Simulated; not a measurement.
# EuNiAl4Si2, a composed functional: a self-consistent calculation at fixed positions

Program: an electronic-structure code (development build), plane waves with its own PAW datasets. The cell is a known structure type with other elements put in, at an estimated volume. It was generated, and needn't be a real material.

## Input

Lengths are in Å, energies in eV and positions fractional. Keys for the starting density, mixing and convergence are left out.

```yaml
crystal:
  lattice:
    - [4.17991, 0.0, 0.0]
    - [0.0, 4.17991, 0.0]
    - [0.0, 0.0, 8.24122]
  atoms:
    - { symbol: Eu, position: [0.0, 0.0, 0.5] }
    - { symbol: Ni, position: [0.0, 0.0, 0.0] }
    - { symbol: Al, position: [0.0, 0.5, 0.167] }
    - { symbol: Al, position: [0.5, 0.0, 0.167] }
    - { symbol: Al, position: [0.0, 0.5, 0.833] }
    - { symbol: Al, position: [0.5, 0.0, 0.833] }
    - { symbol: Si, position: [0.5, 0.5, 0.3578] }
    - { symbol: Si, position: [0.5, 0.5, 0.6422] }
kpoints:
  mp_grid: { grid: [4, 4, 3], shift: [0.0, 0.0, 0.0] }
magnetization:
  spin_polarized: false
scf:
  occupations: { method: fermi_dirac }
  lower_state_search: standard
hamiltonian:
  pseudopotentials: { kind: paw }
  xc: { exchange: r2scan, correlation: pbesol }
basis:
  ecutwfc: 500
```

## Result

- Free energy: -18089.9556 eV per cell, -2261.2444 eV per atom (its zero depends on the PAW datasets)
- Energy extrapolated to zero smearing: -18089.8745 eV per cell
- Valence electrons: 55
- k-points at the start of the run: 26 (the crystal's symmetry wasn't imposed)
- Spin: not polarised

Electrons near each atom are the smooth valence density's integral over a sphere (radii in Å: Eu 1.40, Ni 1.38, Al 1.40, Si 1.40). The spheres may overlap, only waves up to 11 Å⁻¹ are summed, and the values aren't ionic charges.

| Atom | Electrons |
|---|---|
| Eu 1 | 14.74 |
| Ni 2 | 18.01 |
| Al 3 | 2.17 |
| Al 4 | 2.17 |
| Al 5 | 2.17 |
| Al 6 | 2.17 |
| Si 7 | 3.56 |
| Si 8 | 3.56 |

Long-wave Fourier components of the smooth valence density, as its integral over the cell times exp(-iG·r), in electrons:

| h k l | d, Å | Re | Im |
|---|---|---|---|
| 0 0 1 | 8.241 | 2.45 | 0.00 |
| 0 1 0 | 4.180 | 23.5 | 0.00 |
| 1 0 0 | 4.180 | 23.5 | 0.00 |
| 0 0 2 | 4.121 | 24.2 | 0.00 |
| 0 1 1 | 3.728 | 5.95 | 0.00 |
| 0 1 -1 | 3.728 | 5.95 | 0.00 |
| 1 0 1 | 3.728 | 5.94 | 0.00 |
| 1 0 -1 | 3.728 | 5.95 | 0.00 |
| 1 1 0 | 2.956 | 23.2 | 0.00 |
| 1 -1 0 | 2.956 | 23.2 | 0.00 |
| 0 1 2 | 2.934 | 23.4 | 0.00 |
| 0 1 -2 | 2.934 | 23.4 | 0.00 |
| 1 0 2 | 2.934 | 23.4 | 0.00 |
| 1 0 -2 | 2.934 | 23.4 | 0.00 |

This state isn't known to be the ground state.
